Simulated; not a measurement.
# Ni8Tm2B2, PBE: a self-consistent calculation at fixed positions

Program: an electronic-structure code (development build), plane waves with its own PAW datasets. The cell is strained, with displaced atoms. It was generated, and needn't be a real material.

## Input

Lengths are in Å, energies in eV and positions fractional. Keys for the starting density, mixing and convergence are left out.

```yaml
crystal:
  lattice:
    - [4.924279, 0.001012, 0.002901]
    - [-2.461263, 4.259307, -0.002493]
    - [0.004045, -0.001678, 6.861991]
  atoms:
    - { symbol: Ni, position: [0.354268, 0.678001, 0.003594] }
    - { symbol: Ni, position: [0.668595, 0.311591, 0.00862] }
    - { symbol: Tm, position: [0.988094, 0.986289, 0.002603] }
    - { symbol: Ni, position: [0.51352, 0.010797, 0.278496] }
    - { symbol: Ni, position: [0.505619, 0.496812, 0.299333] }
    - { symbol: Ni, position: [0.017329, 0.493878, 0.299573] }
    - { symbol: Ni, position: [0.997857, 0.492659, 0.708806] }
    - { symbol: Ni, position: [0.494363, 0.490832, 0.729567] }
    - { symbol: Ni, position: [0.49924, 0.994545, 0.72926] }
    - { symbol: B, position: [0.322935, 0.665267, 0.499295] }
    - { symbol: B, position: [0.655896, 0.332669, 0.496682] }
    - { symbol: Tm, position: [0.991272, 0.992739, 0.496664] }
kpoints:
  mp_grid: { grid: [4, 4, 3], shift: [0.0, 0.5, 0.5] }
magnetization:
  spin_polarized: false
scf:
  occupations: { method: fermi_dirac }
  lower_state_search: "off"
hamiltonian:
  pseudopotentials: { kind: paw }
  xc: pbe
basis:
  ecutwfc: 420
```

## Result

- Free energy: -72856.7161 eV per cell, -6071.3930 eV per atom (its zero depends on the PAW datasets)
- Energy extrapolated to zero smearing: -72856.2235 eV per cell
- Valence electrons: 196
- k-points at the start of the run: 24
- Spin: not polarised

Electrons near each atom are the smooth valence density's integral over a sphere (radii in Å: Ni 1.38, Tm 1.40, B 1.15). The spheres may overlap, only waves up to 11 Å⁻¹ are summed, and the values aren't ionic charges.

| Atom | Electrons |
|---|---|
| Ni 1 | 17.92 |
| Ni 2 | 17.93 |
| Tm 3 | 20.99 |
| Ni 4 | 18.26 |
| Ni 5 | 18.33 |
| Ni 6 | 18.31 |
| Ni 7 | 18.19 |
| Ni 8 | 18.09 |
| Ni 9 | 18.16 |
| B 10 | 3.17 |
| B 11 | 3.15 |
| Tm 12 | 20.98 |

Long-wave Fourier components of the smooth valence density, as its integral over the cell times exp(-iG·r), in electrons:

| h k l | d, Å | Re | Im |
|---|---|---|---|
| 0 0 1 | 6.862 | 6.63 | -1.10 |
| 1 0 0 | 4.264 | -13.1 | 3.27 |
| 1 -1 0 | 4.263 | -12.4 | 3.90 |
| 0 1 0 | 4.260 | -8.66 | -1.02 |
| 1 0 1 | 3.623 | -10.7 | 1.29 |
| 1 -1 1 | 3.623 | -7.02 | 0.98 |
| 1 0 -1 | 3.620 | -12.9 | 2.23 |
| 0 1 -1 | 3.620 | 1.10 | 1.82 |
| 1 -1 -1 | 3.619 | -8.23 | 0.68 |
| 0 1 1 | 3.618 | -1.37 | 0.18 |
| 0 0 2 | 3.431 | -11.4 | 5.40 |
| 1 -1 2 | 2.674 | 36.5 | 2.95 |
| 1 0 2 | 2.674 | 40.6 | -0.28 |
| 0 1 -2 | 2.673 | 38.0 | 7.15 |

This state isn't known to be the ground state.
